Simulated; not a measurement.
# C4B4Tb2, PBE +U: a self-consistent calculation at fixed positions

Program: an electronic-structure code (development build), plane waves with its own PAW datasets. The cell is strained, with displaced atoms. It was generated, and needn't be a real material.

## Input

Lengths are in Å, energies in eV and positions fractional. Keys for the starting density, mixing and convergence are left out.

```yaml
crystal:
  lattice:
    - [5.337553, -0.023001, 0.026433]
    - [-0.023001, 5.3441, -0.029631]
    - [0.017715, -0.019858, 3.578305]
  atoms:
    - { symbol: C, position: [0.170932, 0.637725, 0.463179] }
    - { symbol: C, position: [0.361516, 0.127121, 0.506991] }
    - { symbol: C, position: [0.815079, 0.349112, 0.507152] }
    - { symbol: C, position: [0.652661, 0.842889, 0.528756] }
    - { symbol: B, position: [0.353071, 0.885783, 0.500899] }
    - { symbol: B, position: [0.142796, 0.363367, 0.496846] }
    - { symbol: B, position: [0.629297, 0.162888, 0.493085] }
    - { symbol: B, position: [0.880721, 0.627162, 0.473593] }
    - { symbol: Tb, position: [0.014815, 0.000777, 0.999083], spin: 6.0 }
    - { symbol: Tb, position: [0.482681, 0.498772, 0.980471], spin: -6.0 }
kpoints:
  mp_grid: { grid: [4, 4, 5], shift: [0.0, 0.0, 0.5] }
magnetization:
  spin_polarized: true
scf:
  occupations: { method: fermi_dirac, width: 0.0788 }
hamiltonian:
  pseudopotentials: { kind: paw }
  xc: pbe
  hubbard:
    projectors: all-electron-ortho-atomic
    sites: [{ species: Tb, l: f, u: 5.63, j: 0.51 }]
basis:
  ecutwfc: 420
```

## Result

- Free energy: -21514.7816 eV per cell, -2151.4782 eV per atom (its zero depends on the PAW datasets)
- Energy extrapolated to zero smearing: -21514.7602 eV per cell
- Valence electrons: 66
- k-points at the start of the run: 42
- Spin: collinear
- Total spin moment of the cell: about 0.0 μB

Electrons near each atom are the smooth valence density's integral over a sphere (radii in Å: C 1.06, B 1.15, Tb 1.40). The spheres may overlap, only waves up to 11 Å⁻¹ are summed, and the values aren't ionic charges. The spin moments are the program's own, from other spheres that don't overlap.

| Atom | Electrons | Spin moment, μB |
|---|---|---|
| C 1 | 4.40 | 0.00 |
| C 2 | 4.69 | 0.00 |
| C 3 | 4.42 | 0.00 |
| C 4 | 4.05 | 0.00 |
| B 5 | 4.29 | 0.00 |
| B 6 | 3.62 | 0.00 |
| B 7 | 4.22 | 0.00 |
| B 8 | 3.77 | 0.00 |
| Tb 9 | 16.81 | 5.98 |
| Tb 10 | 16.87 | -5.95 |

Long-wave Fourier components of the smooth valence density, as its integral over the cell times exp(-iG·r), in electrons:

| h k l | d, Å | Re | Im |
|---|---|---|---|
| 0 1 0 | 5.344 | -0.12 | -0.51 |
| 1 0 0 | 5.337 | -1.05 | -3.24 |
| 1 -1 0 | 3.792 | 19.1 | -0.81 |
| 1 1 0 | 3.760 | 20.3 | 0.26 |
| 0 0 1 | 3.578 | 7.88 | 1.42 |
| 0 1 -1 | 2.988 | -0.28 | 0.74 |
| 1 0 1 | 2.986 | 0.40 | -4.33 |
| 1 0 -1 | 2.958 | 1.44 | -0.25 |
| 0 1 1 | 2.958 | 0.37 | -0.40 |
| 0 2 0 | 2.672 | 18.3 | -0.12 |
| 2 0 0 | 2.669 | 15.9 | 0.21 |
| 1 -1 1 | 2.622 | 25.1 | 2.76 |
| 1 1 -1 | 2.593 | 23.6 | -0.68 |
| 1 1 1 | 2.591 | 24.5 | 1.13 |

This state isn't known to be the ground state. An open f shell has many self-consistent states, and a run often ends in a higher one.
